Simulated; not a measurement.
# S2W2O12Cs4, a composed functional: a self-consistent calculation at fixed positions

Program: an electronic-structure code (development build), plane waves with its own PAW datasets. The cell is disordered. It was generated, and needn't be a real material.

## Input

Lengths are in Å, energies in eV and positions fractional. Keys for the starting density, mixing and convergence are left out.

```yaml
crystal:
  lattice:
    - [8.081196, -0.02337, -0.922511]
    - [-1.120861, 6.594433, 0.272775]
    - [1.111509, 0.61702, 6.222092]
  atoms:
    - { symbol: S, position: [0.374263, 0.225682, 0.578946] }
    - { symbol: S, position: [0.986825, 0.425269, 0.730932] }
    - { symbol: W, position: [0.1495, 0.265324, 0.304193] }
    - { symbol: W, position: [0.144424, 0.156849, 0.874262] }
    - { symbol: O, position: [0.864677, 0.20952, 0.960802] }
    - { symbol: O, position: [0.72753, 0.378528, 0.666637] }
    - { symbol: O, position: [0.420418, 0.021304, 0.057297] }
    - { symbol: O, position: [0.630111, 0.132332, 0.999598] }
    - { symbol: O, position: [0.754127, 0.153955, 0.208802] }
    - { symbol: O, position: [0.484439, 0.74882, 0.221468] }
    - { symbol: O, position: [0.564021, 0.879924, 0.98188] }
    - { symbol: O, position: [0.434914, 0.308133, 0.278699] }
    - { symbol: O, position: [0.681734, 0.903238, 0.200976] }
    - { symbol: O, position: [0.650456, 0.302381, 0.439536] }
    - { symbol: O, position: [0.524066, 0.305256, 0.79388] }
    - { symbol: O, position: [0.928591, 0.05194, 0.169886] }
    - { symbol: Cs, position: [0.722125, 0.541365, 0.049978] }
    - { symbol: Cs, position: [0.134031, 0.769615, 0.25475] }
    - { symbol: Cs, position: [0.350185, 0.637614, 0.748385] }
    - { symbol: Cs, position: [0.810432, 0.997103, 0.612438] }
kpoints:
  mp_grid: { grid: [3, 3, 3], shift: [0.5, 0.5, 0.0] }
magnetization:
  spin_polarized: false
scf:
  occupations: { method: fermi_dirac }
  lower_state_search: "off"
hamiltonian:
  pseudopotentials: { kind: paw }
  xc:
    exchange: { pbe: { weight: 1.0, kappa: 0.664, mu: 0.1991 } }
    correlation: pbesol
basis:
  ecutwfc: 420
```

## Result

- Free energy: -51912.0183 eV per cell, -2595.6009 eV per atom (its zero depends on the PAW datasets)
- Energy extrapolated to zero smearing: -51911.7282 eV per cell
- Valence electrons: 148
- k-points at the start of the run: 14
- Spin: not polarised

Electrons near each atom are the smooth valence density's integral over a sphere (radii in Å: S 1.32, W 1.40, O 0.95, Cs 1.40). The spheres may overlap, only waves up to 11 Å⁻¹ are summed, and the values aren't ionic charges.

| Atom | Electrons |
|---|---|
| S 1 | 5.47 |
| S 2 | 5.32 |
| W 3 | 12.03 |
| W 4 | 12.13 |
| O 5 | 5.53 |
| O 6 | 5.40 |
| O 7 | 5.37 |
| O 8 | 5.42 |
| O 9 | 5.46 |
| O 10 | 5.41 |
| O 11 | 5.46 |
| O 12 | 5.44 |
| O 13 | 5.44 |
| O 14 | 5.38 |
| O 15 | 5.44 |
| O 16 | 5.51 |
| Cs 17 | 6.80 |
| Cs 18 | 6.73 |
| Cs 19 | 6.75 |
| Cs 20 | 6.77 |

Long-wave Fourier components of the smooth valence density, as its integral over the cell times exp(-iG·r), in electrons:

| h k l | d, Å | Re | Im |
|---|---|---|---|
| 1 0 0 | 7.982 | -9.68 | 9.09 |
| 0 1 0 | 6.546 | 16.2 | -39.0 |
| 0 0 1 | 6.293 | 21.5 | -11.6 |
| 1 -1 0 | 5.584 | 1.31 | 13.6 |
| 1 0 1 | 5.154 | -3.09 | 7.61 |
| 0 1 1 | 4.834 | 22.3 | -10.0 |
| 1 0 -1 | 4.755 | -4.72 | 4.52 |
| 1 1 0 | 4.663 | 4.50 | -3.58 |
| 0 1 -1 | 4.288 | 9.99 | 14.1 |
| 1 -1 -1 | 4.271 | -14.0 | 12.1 |
| 1 -1 1 | 4.089 | 3.82 | 5.96 |
| 1 1 1 | 4.011 | -0.68 | -9.08 |
| 2 0 0 | 3.991 | -4.49 | -14.3 |
| 2 -1 0 | 3.722 | 8.46 | -6.93 |

This state isn't known to be the ground state.
